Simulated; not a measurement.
# Rh2Si6, PBE with spin-orbit coupling: a self-consistent calculation at fixed positions

Program: an electronic-structure code (development build), plane waves with its own PAW datasets. The cell is a known structure type with other elements put in, at an estimated volume. It was generated, and needn't be a real material.

## Input

Lengths are in Å, energies in eV and positions fractional. Keys for the starting density, mixing and convergence are left out.

```yaml
crystal:
  lattice:
    - [3.097205, 0.0, 0.0]
    - [1.548603, -4.420046, 0.0]
    - [0.0, 0.0, -8.156829]
  atoms:
    - { symbol: Rh, position: [0.2357, 0.5286, 0.636] }
    - { symbol: Rh, position: [0.7643, 0.4714, 0.136] }
    - { symbol: Si, position: [0.636, 0.728, 0.419] }
    - { symbol: Si, position: [0.364, 0.272, 0.919] }
    - { symbol: Si, position: [0.9507, 0.0986, 0.642] }
    - { symbol: Si, position: [0.0493, 0.9014, 0.142] }
    - { symbol: Si, position: [0.6329, 0.7342, 0.841] }
    - { symbol: Si, position: [0.3671, 0.2658, 0.341] }
kpoints:
  mp_grid: { grid: [6, 4, 3], shift: [0.0, 0.0, 0.0] }
magnetization:
  noncollinear: true
  spin_orbit: true
scf:
  occupations: { method: fermi_dirac, width: 0.0897 }
hamiltonian:
  pseudopotentials: { kind: paw_fr }
  xc: pbe
basis:
  ecutwfc: 420
```

## Result

- Free energy: -16624.3902 eV per cell, -2078.0488 eV per atom (its zero depends on the PAW datasets)
- Energy extrapolated to zero smearing: -16624.3200 eV per cell
- Valence electrons: 58
- k-points at the start of the run: 28
- Spin: spinor wavefunctions, with every site's spin moment under 0.01 μB

Electrons near each atom are the smooth valence density's integral over a sphere (radii in Å: Rh 1.40, Si 1.40). The spheres may overlap, only waves up to 11 Å⁻¹ are summed, and the values aren't ionic charges.

| Atom | Electrons |
|---|---|
| Rh 1 | 16.77 |
| Rh 2 | 16.77 |
| Si 3 | 3.55 |
| Si 4 | 3.55 |
| Si 5 | 3.48 |
| Si 6 | 3.48 |
| Si 7 | 3.58 |
| Si 8 | 3.58 |

Long-wave Fourier components of the smooth valence density, as its integral over the cell times exp(-iG·r), in electrons:

| h k l | d, Å | Re | Im |
|---|---|---|---|
| 0 1 0 | 4.420 | -24.1 | 0.00 |
| 0 0 2 | 4.078 | -4.04 | -22.8 |
| 0 1 1 | 3.886 | -3.04 | -2.85 |
| 0 1 -1 | 3.886 | 3.04 | -2.85 |
| 0 1 2 | 2.997 | 2.49 | 18.9 |
| 0 1 -2 | 2.997 | 2.49 | -18.9 |
| 1 0 0 | 2.923 | 1.15 | 0.00 |
| 1 1 0 | 2.923 | 1.14 | 0.00 |
| 1 0 1 | 2.752 | 14.1 | 12.3 |
| 1 0 -1 | 2.752 | -14.1 | 12.3 |
| 1 1 1 | 2.752 | -14.1 | -12.3 |
| 1 1 -1 | 2.752 | 14.1 | -12.3 |
| 1 0 2 | 2.376 | -0.42 | -3.12 |
| 1 0 -2 | 2.376 | -0.42 | 3.12 |

This state isn't known to be the ground state.
